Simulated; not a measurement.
# Ge2F10Li2P2, PBE: a self-consistent calculation at fixed positions

Program: an electronic-structure code (development build), plane waves with its own PAW datasets. The cell is a known structure type with other elements put in, then strained and with its atoms displaced. It was generated, and needn't be a real material.

## Input

Lengths are in Å, energies in eV and positions fractional. Keys for the starting density, mixing and convergence are left out.

```yaml
crystal:
  lattice:
    - [4.00085, 4.308087, -0.066549]
    - [4.045814, -4.35006, 0.070951]
    - [3.922853, 0.089997, -7.250104]
  atoms:
    - { symbol: Ge, position: [0.361744, 0.647553, 0.744657] }
    - { symbol: Ge, position: [0.638277, 0.346037, 0.257607] }
    - { symbol: F, position: [0.710336, 0.70452, 0.645762] }
    - { symbol: F, position: [0.310737, 0.304163, 0.845561] }
    - { symbol: F, position: [0.308156, 0.30362, 0.350558] }
    - { symbol: F, position: [0.708174, 0.710193, 0.144677] }
    - { symbol: F, position: [0.23978, 0.75586, 0.935241] }
    - { symbol: F, position: [0.238438, 0.76183, 0.568025] }
    - { symbol: F, position: [0.765903, 0.23062, 0.066591] }
    - { symbol: F, position: [0.767446, 0.24303, 0.438264] }
    - { symbol: F, position: [0.08173, 0.933489, 0.244429] }
    - { symbol: F, position: [0.934987, 0.071159, 0.749351] }
    - { symbol: Li, position: [0.303306, 0.705724, 0.241939] }
    - { symbol: Li, position: [0.712194, 0.285083, 0.74399] }
    - { symbol: P, position: [0.006038, 0.001732, 0.002081] }
    - { symbol: P, position: [0.014246, 0.012069, 0.495074] }
kpoints:
  mp_grid: { grid: [4, 3, 3], shift: [0.0, 0.5, 0.0] }
magnetization:
  spin_polarized: false
scf:
  occupations: { method: fermi_dirac }
  lower_state_search: "off"
hamiltonian:
  pseudopotentials: { kind: paw }
  xc: pbe
basis:
  ecutwfc: 420
```

## Result

- Free energy: -18589.9124 eV per cell, -1161.8695 eV per atom (its zero depends on the PAW datasets)
- Energy extrapolated to zero smearing: -18589.8012 eV per cell
- Valence electrons: 114
- k-points at the start of the run: 19
- Spin: not polarised

Electrons near each atom are the smooth valence density's integral over a sphere (radii in Å: Ge 1.40, F 0.96, Li 1.40, P 1.39). The spheres may overlap, only waves up to 11 Å⁻¹ are summed, and the values aren't ionic charges.

| Atom | Electrons |
|---|---|
| Ge 1 | 13.89 |
| Ge 2 | 13.80 |
| F 3 | 6.71 |
| F 4 | 6.71 |
| F 5 | 6.76 |
| F 6 | 6.69 |
| F 7 | 6.73 |
| F 8 | 6.73 |
| F 9 | 6.72 |
| F 10 | 6.71 |
| F 11 | 6.66 |
| F 12 | 6.66 |
| Li 13 | 2.64 |
| Li 14 | 2.72 |
| P 15 | 4.18 |
| P 16 | 4.17 |

Long-wave Fourier components of the smooth valence density, as its integral over the cell times exp(-iG·r), in electrons:

| h k l | d, Å | Re | Im |
|---|---|---|---|
| 0 0 1 | 7.250 | -0.95 | 0.20 |
| 0 1 0 | 5.544 | -2.30 | -0.44 |
| 1 0 1 | 5.456 | 19.1 | -0.10 |
| 0 1 1 | 5.423 | -18.5 | 0.20 |
| 1 0 0 | 5.416 | -3.98 | -0.49 |
| 1 -1 0 | 4.327 | 4.90 | 0.16 |
| 1 1 1 | 4.023 | 0.30 | 1.03 |
| 0 1 -1 | 3.804 | 18.8 | 1.68 |
| 1 -1 1 | 3.768 | -26.0 | 1.21 |
| 1 0 2 | 3.749 | 32.6 | -0.40 |
| 1 0 -1 | 3.710 | -16.0 | -0.38 |
| 0 1 2 | 3.688 | 33.3 | -0.73 |
| 1 -1 -1 | 3.666 | 26.3 | 0.25 |
| 0 0 2 | 3.625 | -22.9 | -1.17 |

This state isn't known to be the ground state.
